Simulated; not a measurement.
# F3CdCa, PBE: a self-consistent calculation at fixed positions

Program: an electronic-structure code (development build), plane waves with its own PAW datasets. The cell is a known structure type with other elements put in, then strained and with its atoms displaced. It was generated, and needn't be a real material.

## Input

Lengths are in Å, energies in eV and positions fractional. Keys for the starting density, mixing and convergence are left out.

```yaml
crystal:
  lattice:
    - [4.287941, 0.000102, 0.060584]
    - [0.000102, 4.045736, 0.009781]
    - [0.060584, 0.009781, 4.124551]
  atoms:
    - { symbol: F, position: [0.996691, 0.521536, 0.519595] }
    - { symbol: F, position: [0.483507, 0.989505, 0.481617] }
    - { symbol: F, position: [0.494785, 0.441258, 0.002705] }
    - { symbol: Cd, position: [0.014581, 0.989786, 0.019738] }
    - { symbol: Ca, position: [0.50646, 0.487217, 0.510641] }
kpoints:
  mp_grid: { grid: [4, 5, 5], shift: [0.5, 0.0, 0.5] }
magnetization:
  spin_polarized: false
scf:
  occupations: { method: fermi_dirac, width: 0.0109 }
  lower_state_search: "off"
hamiltonian:
  pseudopotentials: { kind: paw }
  xc: pbe
basis:
  ecutwfc: 420
```

## Result

- Free energy: -12500.5806 eV per cell, -2500.1161 eV per atom (its zero depends on the PAW datasets)
- Energy extrapolated to zero smearing: -12500.5804 eV per cell
- Valence electrons: 51
- k-points at the start of the run: 50
- Spin: not polarised

Electrons near each atom are the smooth valence density's integral over a sphere (radii in Å: F 0.96, Cd 1.40, Ca 1.40). The spheres may overlap, only waves up to 11 Å⁻¹ are summed, and the values aren't ionic charges.

| Atom | Electrons |
|---|---|
| F 1 | 6.71 |
| F 2 | 6.77 |
| F 3 | 6.75 |
| Cd 4 | 18.42 |
| Ca 5 | 9.27 |

Long-wave Fourier components of the smooth valence density, as its integral over the cell times exp(-iG·r), in electrons:

| h k l | d, Å | Re | Im |
|---|---|---|---|
| 1 0 0 | 4.287 | 2.50 | -1.90 |
| 0 0 1 | 4.123 | 2.48 | -1.54 |
| 0 1 0 | 4.046 | 2.95 | -0.55 |
| 1 0 1 | 3.015 | 13.2 | -1.81 |
| 1 -1 0 | 2.942 | 13.0 | -5.60 |
| 1 1 0 | 2.942 | 13.1 | 1.71 |
| 1 0 -1 | 2.930 | 13.5 | -0.54 |
| 0 1 1 | 2.895 | 13.5 | -4.95 |
| 0 1 -1 | 2.881 | 13.3 | 1.42 |
| 1 1 1 | 2.422 | 20.4 | 0.44 |
| 1 -1 1 | 2.414 | 20.4 | -3.04 |
| 1 -1 -1 | 2.377 | 20.4 | -0.66 |
| 1 1 -1 | 2.369 | 20.3 | 2.82 |
| 2 0 0 | 2.143 | 26.8 | -0.81 |

This state isn't known to be the ground state.
